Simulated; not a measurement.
# BaGaHSn, r2SCAN with spin-orbit coupling: a self-consistent calculation at fixed positions

Program: an electronic-structure code (development build), plane waves with its own PAW datasets. The cell is strained, with displaced atoms. It was generated, and needn't be a real material.

## Input

Lengths are in Å, energies in eV and positions fractional. Keys for the starting density, mixing and convergence are left out.

```yaml
crystal:
  lattice:
    - [4.658622, 0.019499, -0.034656]
    - [-2.312424, 4.027246, 0.024524]
    - [-0.040274, 0.009656, 5.399146]
  atoms:
    - { symbol: Ba, position: [0.98537, 0.973664, 0.006511] }
    - { symbol: Ga, position: [0.669678, 0.335931, 0.526846] }
    - { symbol: H, position: [0.647664, 0.316276, 0.86061] }
    - { symbol: Sn, position: [0.345896, 0.688695, 0.449685] }
kpoints:
  mp_grid: { grid: [5, 5, 4], shift: [0.0, 0.0, 0.0] }
magnetization:
  noncollinear: true
  spin_orbit: true
scf:
  occupations: { method: fermi_dirac }
hamiltonian:
  pseudopotentials: { kind: paw_fr }
  xc: r2scan
basis:
  ecutwfc: 500
```

## Result

- Free energy: -15785.4690 eV per cell, -3946.3672 eV per atom (its zero depends on the PAW datasets)
- Energy extrapolated to zero smearing: -15785.4643 eV per cell
- Valence electrons: 38
- k-points at the start of the run: 51
- Spin: spinor wavefunctions, with every site's spin moment under 0.01 μB

Electrons near each atom are the smooth valence density's integral over a sphere (radii in Å: Ba 1.40, Ga 1.40, H 0.66, Sn 1.40). The spheres may overlap, only waves up to 11 Å⁻¹ are summed, and the values aren't ionic charges.

| Atom | Electrons |
|---|---|
| Ba 1 | 7.34 |
| Ga 2 | 12.03 |
| H 3 | 0.65 |
| Sn 4 | 12.35 |

Long-wave Fourier components of the smooth valence density, as the integral over the cell of the density times exp(-iG·r), in electrons:

| h k l | d, Å | Re | Im |
|---|---|---|---|
| 0 0 1 | 5.399 | -14.9 | -1.29 |
| 1 0 0 | 4.050 | -6.20 | 1.87 |
| 0 1 0 | 4.037 | -4.46 | 0.61 |
| 1 -1 0 | 4.020 | -6.13 | -1.62 |
| 1 0 -1 | 3.257 | 16.9 | -0.87 |
| 1 -1 -1 | 3.247 | 8.71 | 0.16 |
| 0 1 1 | 3.239 | 16.0 | 0.33 |
| 0 1 -1 | 3.227 | 7.02 | 0.69 |
| 1 0 1 | 3.222 | 8.58 | -0.34 |
| 1 -1 1 | 3.202 | 16.8 | 0.74 |
| 0 0 2 | 2.699 | 16.5 | 1.97 |
| 1 1 0 | 2.339 | 16.3 | -1.03 |
| 2 -1 0 | 2.329 | 16.4 | -0.18 |
| 1 -2 0 | 2.322 | 16.2 | 0.86 |

This state isn't known to be the ground state.
